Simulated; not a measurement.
# Pd4NbZnSe, a composed functional: a self-consistent calculation at fixed positions

Program: an electronic-structure code (development build), plane waves with its own PAW datasets. The cell is a crystal's, with a point defect. It was generated, and needn't be a real material.

## Input

Lengths are in Å, energies in eV and positions fractional. Keys for the starting density, mixing and convergence are left out.

```yaml
crystal:
  lattice:
    - [3.912255, -0.010157, 0.053004]
    - [-0.010157, 4.051383, 0.018781]
    - [0.093094, 0.032986, 7.159698]
  atoms:
    - { symbol: Pd, position: [0.493684, 0.979664, 0.721527] }
    - { symbol: Pd, position: [0.00255, 0.505457, 0.730611] }
    - { symbol: Pd, position: [0.497735, 0.988196, 0.273004] }
    - { symbol: Nb, position: [0.009718, 0.508058, 0.267141] }
    - { symbol: Pd, position: [0.013274, 0.009045, 0.999431] }
    - { symbol: Zn, position: [0.498947, 0.527061, 0.00679] }
    - { symbol: Se, position: [0.004032, 0.005861, 0.49701] }
kpoints:
  mp_grid: { grid: [5, 5, 3], shift: [0.5, 0.5, 0.0] }
magnetization:
  spin_polarized: false
scf:
  occupations: { method: fermi_dirac }
  lower_state_search: "off"
hamiltonian:
  pseudopotentials: { kind: paw }
  xc: { exchange: b88, correlation: pbe }
basis:
  ecutwfc: 420
```

## Result

- Free energy: -41339.1246 eV per cell, -5905.5892 eV per atom (its zero depends on the PAW datasets)
- Energy extrapolated to zero smearing: -41339.0518 eV per cell
- Valence electrons: 113
- k-points at the start of the run: 38
- Spin: not polarised

Electrons near each atom are the smooth valence density's integral over a sphere (radii in Å: Pd 1.40, Nb 1.40, Zn 1.40, Se 1.40). The spheres may overlap, only waves up to 11 Å⁻¹ are summed, and the values aren't ionic charges.

| Atom | Electrons |
|---|---|
| Pd 1 | 17.39 |
| Pd 2 | 17.33 |
| Pd 3 | 17.55 |
| Nb 4 | 11.35 |
| Pd 5 | 17.38 |
| Zn 6 | 11.41 |
| Se 7 | 15.42 |

Long-wave Fourier components of the smooth valence density, as its integral over the cell times exp(-iG·r), in electrons:

| h k l | d, Å | Re | Im |
|---|---|---|---|
| 0 0 1 | 7.157 | 4.42 | 4.36 |
| 0 1 0 | 4.051 | 22.1 | 4.15 |
| 1 0 0 | 3.911 | 11.4 | -3.03 |
| 0 0 2 | 3.579 | -11.3 | -2.61 |
| 0 1 1 | 3.540 | -10.3 | -4.33 |
| 0 1 -1 | 3.512 | -8.92 | 5.74 |
| 1 0 1 | 3.471 | -6.15 | 4.69 |
| 1 0 -1 | 3.394 | -6.19 | -5.96 |
| 1 -1 0 | 2.821 | -9.91 | 2.76 |
| 1 1 0 | 2.806 | -9.75 | -5.07 |
| 0 1 2 | 2.695 | 9.40 | -0.54 |
| 1 0 2 | 2.676 | 16.6 | 0.46 |
| 0 1 -2 | 2.670 | 8.48 | -4.08 |
| 1 -1 1 | 2.636 | 13.3 | -4.34 |

This state isn't known to be the ground state.
